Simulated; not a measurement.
# AgSbLi2, PBE: a self-consistent calculation at fixed positions

Program: an electronic-structure code (development build), plane waves with its own PAW datasets. The cell is disordered. It was generated, and needn't be a real material.

## Input

Lengths are in Å, energies in eV and positions fractional. Keys for the starting density, mixing and convergence are left out.

```yaml
crystal:
  lattice:
    - [4.295552, -0.099609, -0.058044]
    - [0.45308, 4.622529, -0.156542]
    - [1.286481, 0.644295, 3.847274]
  atoms:
    - { symbol: Ag, position: [0.13404, 0.844987, 0.200087] }
    - { symbol: Sb, position: [0.583884, 0.622879, 0.663498] }
    - { symbol: Li, position: [0.706588, 0.085613, 0.886826] }
    - { symbol: Li, position: [0.23193, 0.299351, 0.462071] }
kpoints:
  mp_grid: { grid: [5, 4, 5], shift: [0.5, 0.0, 0.0] }
magnetization:
  spin_polarized: false
scf:
  occupations: { method: methfessel_paxton, width: 0.044 }
  lower_state_search: "off"
hamiltonian:
  pseudopotentials: { kind: paw }
  xc: pbe
basis:
  ecutwfc: 420
```

## Result

- Free energy: -14484.9110 eV per cell, -3621.2278 eV per atom (its zero depends on the PAW datasets)
- Energy extrapolated to zero smearing: -14484.9111 eV per cell
- Valence electrons: 40
- k-points at the start of the run: 51
- Spin: not polarised

Electrons near each atom are the smooth valence density's integral over a sphere (radii in Å: Ag 1.40, Sb 1.40, Li 1.40). The spheres may overlap, only waves up to 11 Å⁻¹ are summed, and the values aren't ionic charges.

| Atom | Electrons |
|---|---|
| Ag 1 | 18.12 |
| Sb 2 | 13.20 |
| Li 3 | 2.89 |
| Li 4 | 2.76 |

Long-wave Fourier components of the smooth valence density, as the integral over the cell of the density times exp(-iG·r), in electrons:

| h k l | d, Å | Re | Im |
|---|---|---|---|
| 0 1 0 | 4.589 | 1.73 | 17.9 |
| 1 0 0 | 4.101 | 0.14 | -5.73 |
| 0 0 1 | 3.884 | -1.45 | -3.89 |
| 1 0 1 | 3.345 | -8.96 | -18.5 |
| 0 1 1 | 3.192 | 12.6 | -10.6 |
| 1 1 0 | 3.106 | 13.9 | -4.89 |
| 1 -1 0 | 3.013 | 5.87 | -8.08 |
| 1 1 1 | 2.911 | 12.1 | -3.24 |
| 0 1 -1 | 2.780 | 2.23 | 11.3 |
| 1 -1 1 | 2.534 | -19.2 | 3.61 |
| 1 0 -1 | 2.484 | 17.3 | 11.1 |
| 0 2 0 | 2.295 | -3.93 | 2.04 |
| 1 -1 -1 | 2.252 | 4.45 | -10.2 |
| 1 1 -1 | 2.123 | -1.73 | 10.7 |

This state isn't known to be the ground state.
